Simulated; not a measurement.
# K2Au2Si2S8, r2SCAN: a self-consistent calculation at fixed positions

Program: an electronic-structure code (development build), plane waves with its own PAW datasets. The cell is a known structure type with other elements put in, at an estimated volume. It was generated, and needn't be a real material.

## Input

Lengths are in Å, energies in eV and positions fractional. Keys for the starting density, mixing and convergence are left out.

```yaml
crystal:
  lattice:
    - [6.267682, 0.0, 0.0]
    - [0.0, 6.506838, 0.0]
    - [-2.640742, 0.0, 8.085101]
  atoms:
    - { symbol: K, position: [0.2699, 0.1877, 0.0642] }
    - { symbol: K, position: [0.7301, 0.6877, 0.9358] }
    - { symbol: Au, position: [0.23071, 0.16631, 0.54946] }
    - { symbol: Au, position: [0.76929, 0.66631, 0.45054] }
    - { symbol: Si, position: [0.2179, 0.7034, 0.326] }
    - { symbol: Si, position: [0.7821, 0.2034, 0.674] }
    - { symbol: S, position: [0.0175, 0.4392, 0.2998] }
    - { symbol: S, position: [0.9825, 0.9392, 0.7002] }
    - { symbol: S, position: [0.9751, 0.9384, 0.2815] }
    - { symbol: S, position: [0.0249, 0.4384, 0.7185] }
    - { symbol: S, position: [0.5833, 0.2025, 0.8298] }
    - { symbol: S, position: [0.4167, 0.7025, 0.1702] }
    - { symbol: S, position: [0.4254, 0.7592, 0.569] }
    - { symbol: S, position: [0.5746, 0.2592, 0.431] }
kpoints:
  mp_grid: { grid: [3, 3, 3], shift: [0.5, 0.0, 0.0] }
magnetization:
  spin_polarized: false
scf:
  occupations: { method: fermi_dirac, width: 0.0763 }
  lower_state_search: "off"
hamiltonian:
  pseudopotentials: { kind: paw }
  xc: r2scan
basis:
  ecutwfc: 500
```

## Result

- Free energy: -37943.2460 eV per cell, -2710.2319 eV per atom (its zero depends on the PAW datasets)
- Energy extrapolated to zero smearing: -37943.1613 eV per cell
- Valence electrons: 112
- k-points at the start of the run: 10
- Spin: not polarised

Electrons near each atom are the smooth valence density's integral over a sphere (radii in Å: K 1.40, Au 1.40, Si 1.40, S 1.32). The spheres may overlap, only waves up to 11 Å⁻¹ are summed, and the values aren't ionic charges.

| Atom | Electrons |
|---|---|
| K 1 | 7.82 |
| K 2 | 7.82 |
| Au 3 | 17.59 |
| Au 4 | 17.59 |
| Si 5 | 4.30 |
| Si 6 | 4.30 |
| S 7 | 5.35 |
| S 8 | 5.35 |
| S 9 | 5.34 |
| S 10 | 5.34 |
| S 11 | 5.39 |
| S 12 | 5.39 |
| S 13 | 5.33 |
| S 14 | 5.33 |

Long-wave Fourier components of the smooth valence density, as its integral over the cell times exp(-iG·r), in electrons:

| h k l | d, Å | Re | Im |
|---|---|---|---|
| 0 0 1 | 8.085 | -31.8 | 0.00 |
| 1 0 0 | 5.958 | 5.37 | 0.00 |
| 1 0 -1 | 5.719 | -4.57 | 0.00 |
| 0 1 1 | 5.069 | 11.4 | 6.26 |
| 0 1 -1 | 5.069 | -11.4 | -6.26 |
| 1 1 0 | 4.394 | -26.8 | -15.5 |
| 1 -1 0 | 4.394 | 26.8 | -15.5 |
| 1 1 -1 | 4.295 | 10.8 | 10.3 |
| 1 -1 -1 | 4.295 | -10.8 | 10.3 |
| 1 0 1 | 4.212 | -7.16 | 0.00 |
| 0 0 2 | 4.043 | 17.3 | 0.00 |
| 1 0 -2 | 3.966 | 15.8 | 0.00 |
| 1 1 1 | 3.536 | 9.31 | 7.53 |
| 1 -1 1 | 3.536 | -9.31 | 7.53 |

This state isn't known to be the ground state.
